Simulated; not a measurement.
# F6CrCs, r2SCAN +U: a self-consistent calculation at fixed positions

Program: an electronic-structure code (development build), plane waves with its own PAW datasets. The cell is a known structure type with other elements put in, at an estimated volume. It was generated, and needn't be a real material. It carries a charge of -1 e.

## Input

Lengths are in Å, energies in eV and positions fractional. Keys for the starting density, mixing and convergence are left out.

```yaml
crystal:
  lattice:
    - [3.93779619, 2.27349237, 2.72113598]
    - [-3.93779619, 2.27349237, 2.72113598]
    - [0.0, -4.54697365, 2.72113598]
  atoms:
    - { symbol: F, position: [0.1926, 0.9201, 0.2905] }
    - { symbol: F, position: [0.2905, 0.1926, 0.9201] }
    - { symbol: F, position: [0.9201, 0.2905, 0.1926] }
    - { symbol: F, position: [0.8074, 0.0799, 0.7095] }
    - { symbol: F, position: [0.7095, 0.8074, 0.0799] }
    - { symbol: F, position: [0.0799, 0.7095, 0.8074] }
    - { symbol: Cr, position: [0.0, 0.0, 0.0], spin: 3.0 }
    - { symbol: Cs, position: [0.5, 0.5, 0.5] }
kpoints:
  mp_grid: { grid: [4, 4, 4], shift: [0.0, 0.0, 0.0] }
magnetization:
  spin_polarized: true
scf:
  occupations: { method: tetrahedron }
hamiltonian:
  pseudopotentials: { kind: paw }
  xc: r2scan
  hubbard:
    projectors: all-electron-ortho-atomic
    sites: [{ species: Cr, l: d, u_eff: 5.7 }]
total_charge: -1
basis:
  ecutwfc: 500
```

## Result

- Free energy: -13925.7159 eV per cell, -1740.7145 eV per atom (its zero depends on the PAW datasets)
- Valence electrons: 66
- k-points at the start of the run: 36 (the crystal's symmetry wasn't imposed)
- Spin: collinear
- Total spin moment of the cell: about 2.0 μB

Electrons near each atom are the smooth valence density's integral over a sphere (radii in Å: F 0.96, Cr 1.40, Cs 1.40). The spheres may overlap, only waves up to 11 Å⁻¹ are summed, and the values aren't ionic charges. The spin moments are the program's own, from other spheres that don't overlap.

| Atom | Electrons | Spin moment, μB |
|---|---|---|
| F 1 | 6.74 | -0.03 |
| F 2 | 6.74 | -0.03 |
| F 3 | 6.74 | -0.02 |
| F 4 | 6.74 | -0.03 |
| F 5 | 6.74 | -0.03 |
| F 6 | 6.74 | -0.02 |
| Cr 7 | 14.59 | 1.79 |
| Cs 8 | 6.72 | 0.00 |

Eigenvalues of the Hubbard occupation matrices (spin up; spin down):

- Cr 7 3d: 0.26 0.36 0.36 0.97 0.97; 0.11 0.11 0.14 0.27 0.27

Long-wave Fourier components of the smooth valence density, as the integral over the cell of the density times exp(-iG·r), in electrons:

| h k l | d, Å | Re | Im |
|---|---|---|---|
| 0 1 0 | 5.234 | 18.4 | 0.00 |
| 1 0 0 | 5.234 | 18.5 | 0.00 |
| 0 0 1 | 5.234 | 18.5 | 0.00 |
| 0 1 -1 | 3.938 | 14.8 | 0.00 |
| 1 0 -1 | 3.938 | 14.8 | 0.00 |
| 1 -1 0 | 3.938 | 14.8 | 0.00 |
| 1 1 0 | 3.502 | 13.8 | 0.00 |
| 0 1 1 | 3.502 | 13.8 | 0.00 |
| 1 0 1 | 3.502 | 13.8 | 0.00 |
| 1 1 -1 | 3.147 | 11.7 | 0.00 |
| 1 -1 1 | 3.147 | 11.7 | 0.00 |
| 1 -1 -1 | 3.147 | 11.7 | 0.00 |
| 1 1 1 | 2.721 | -19.7 | 0.00 |
| 0 2 0 | 2.617 | -0.71 | 0.00 |

This state isn't known to be the ground state.
